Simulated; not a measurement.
# Fe2Cr4O8, PBE: a self-consistent calculation at fixed positions

Program: an electronic-structure code (development build), plane waves with its own PAW datasets. The cell is strained, with displaced atoms. It was generated, and needn't be a real material.

## Input

Lengths are in Å, energies in eV and positions fractional. Keys for the starting density, mixing and convergence are left out.

```yaml
crystal:
  lattice:
    - [-0.183128, 4.291773, 4.294868]
    - [4.087112, -0.135385, 4.247126]
    - [4.060453, 4.217372, -0.108727]
  atoms:
    - { symbol: Fe, position: [0.135509, 0.128473, 0.122365] }
    - { symbol: Fe, position: [0.85607, 0.857555, 0.902634] }
    - { symbol: Cr, position: [0.547135, 0.504056, 0.433357] }
    - { symbol: Cr, position: [0.967044, 0.526899, 0.489848] }
    - { symbol: Cr, position: [0.510501, 0.513119, 0.958351] }
    - { symbol: Cr, position: [0.458011, 0.028722, 0.518222] }
    - { symbol: O, position: [0.276175, 0.261753, 0.265362] }
    - { symbol: O, position: [0.258426, 0.770221, 0.767835] }
    - { symbol: O, position: [0.261639, 0.248155, 0.758807] }
    - { symbol: O, position: [0.711166, 0.324238, 0.753442] }
    - { symbol: O, position: [0.694755, 0.325262, 0.21263] }
    - { symbol: O, position: [0.761652, 0.751108, 0.746579] }
    - { symbol: O, position: [0.247147, 0.701093, 0.284906] }
    - { symbol: O, position: [0.756577, 0.733668, 0.249794] }
kpoints:
  mp_grid: { grid: [4, 4, 4], shift: [0.0, 0.5, 0.5] }
magnetization:
  spin_polarized: false
scf:
  occupations: { method: fermi_dirac }
  lower_state_search: "off"
hamiltonian:
  pseudopotentials: { kind: paw }
  xc: pbe
basis:
  ecutwfc: 420
```

## Result

- Free energy: -27005.1927 eV per cell, -1928.9423 eV per atom (its zero depends on the PAW datasets)
- Energy extrapolated to zero smearing: -27004.8260 eV per cell
- Valence electrons: 136
- k-points at the start of the run: 32
- Spin: not polarised

Electrons near each atom are the smooth valence density's integral over a sphere (radii in Å: Fe 1.40, Cr 1.40, O 0.95). The spheres may overlap, only waves up to 11 Å⁻¹ are summed, and the values aren't ionic charges.

| Atom | Electrons |
|---|---|
| Fe 1 | 15.83 |
| Fe 2 | 16.73 |
| Cr 3 | 14.44 |
| Cr 4 | 13.83 |
| Cr 5 | 14.79 |
| Cr 6 | 13.77 |
| O 7 | 5.68 |
| O 8 | 5.63 |
| O 9 | 5.66 |
| O 10 | 5.80 |
| O 11 | 5.79 |
| O 12 | 5.73 |
| O 13 | 5.64 |
| O 14 | 5.80 |

Long-wave Fourier components of the smooth valence density, as its integral over the cell times exp(-iG·r), in electrons:

| h k l | d, Å | Re | Im |
|---|---|---|---|
| 1 0 0 | 5.049 | -9.13 | 3.48 |
| 0 1 0 | 4.971 | -11.9 | 2.83 |
| 0 0 1 | 4.928 | -0.96 | -2.52 |
| 1 1 1 | 4.763 | 6.97 | 0.56 |
| 1 1 0 | 4.323 | -5.24 | -6.28 |
| 1 0 1 | 4.318 | -0.06 | 0.49 |
| 0 1 1 | 4.159 | 0.25 | 5.88 |
| 0 1 -1 | 3.079 | 22.0 | -3.82 |
| 1 -1 0 | 3.073 | 26.7 | -17.5 |
| 1 0 -1 | 3.055 | 19.8 | 2.36 |
| 2 1 1 | 3.031 | -24.1 | -4.09 |
| 1 2 1 | 2.943 | -23.5 | -1.81 |
| 1 1 2 | 2.924 | -23.8 | 9.09 |
| 1 -1 1 | 2.634 | 31.6 | 4.37 |

This state isn't known to be the ground state.
